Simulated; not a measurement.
# Bi2IO3Lu, a composed functional: a self-consistent calculation at fixed positions

Program: an electronic-structure code (development build), plane waves with its own PAW datasets. The cell is a crystal's, with a point defect. It was generated, and needn't be a real material.

## Input

Lengths are in Å, energies in eV and positions fractional. Keys for the starting density, mixing and convergence are left out.

```yaml
crystal:
  lattice:
    - [3.790467, -0.070424, -0.015931]
    - [-0.070424, 4.011595, 0.050933]
    - [-0.039276, 0.125567, 9.348725]
  atoms:
    - { symbol: Bi, position: [0.500395, 0.499074, 0.742247] }
    - { symbol: Bi, position: [0.504088, 0.499918, 0.260245] }
    - { symbol: I, position: [0.98615, 0.995804, 0.501216] }
    - { symbol: O, position: [0.502618, 0.000367, 0.861096] }
    - { symbol: O, position: [0.011699, 0.515987, 0.857437] }
    - { symbol: O, position: [0.006305, 0.503349, 0.146578] }
    - { symbol: Lu, position: [0.002457, 0.000805, 0.99836] }
kpoints:
  mp_grid: { grid: [4, 3, 1], shift: [0, 0, 0] }
magnetization:
  spin_polarized: false
scf:
  occupations: { method: fermi_dirac }
hamiltonian:
  pseudopotentials: { kind: paw }
  xc:
    exchange: hjs_pbesol
    correlation: pbesol
    exx: { coeff: 0.349, omega: 0.298 }
basis:
  ecutwfc: 420
```

## Result

The hybrid ran on the mesh above. Its free energy and density were then corrected to a 5×5×2 mesh, by adding the change that a PBEsol run showed between the two meshes.

- Free energy: -48421.6733 eV per cell, -6917.3819 eV per atom (its zero depends on the PAW datasets)
- Valence electrons: 90
- k-points at the start of the run: 7
- Spin: not polarised

Electrons near each atom are the smooth valence density's integral over a sphere (radii in Å: Bi 1.40, I 1.40, O 0.95, Lu 1.40). The spheres may overlap, only waves up to 11 Å⁻¹ are summed, and the values aren't ionic charges.

| Atom | Electrons |
|---|---|
| Bi 1 | 12.71 |
| Bi 2 | 12.78 |
| I 3 | 15.14 |
| O 4 | 5.73 |
| O 5 | 5.75 |
| O 6 | 5.72 |
| Lu 7 | 22.76 |

Long-wave Fourier components of the smooth valence density, as its integral over the cell times exp(-iG·r), in electrons:

| h k l | d, Å | Re | Im |
|---|---|---|---|
| 0 0 1 | 9.346 | 17.1 | 4.70 |
| 0 0 2 | 4.673 | 8.74 | 5.96 |
| 0 1 0 | 4.009 | 7.04 | 0.80 |
| 1 0 0 | 3.789 | 16.9 | 0.54 |
| 0 1 1 | 3.719 | 5.10 | 4.19 |
| 0 1 -1 | 3.650 | 5.63 | -4.21 |
| 1 0 -1 | 3.521 | 10.9 | 1.75 |
| 1 0 1 | 3.502 | 11.5 | -4.93 |
| 0 0 3 | 3.115 | -2.66 | 3.49 |
| 0 1 2 | 3.082 | 44.8 | 4.57 |
| 0 1 -2 | 3.004 | 44.5 | -4.30 |
| 1 0 -2 | 2.954 | 40.9 | 4.82 |
| 1 0 2 | 2.932 | 40.9 | -3.84 |
| 1 -1 0 | 2.804 | 27.4 | 0.17 |

This state isn't known to be the ground state.
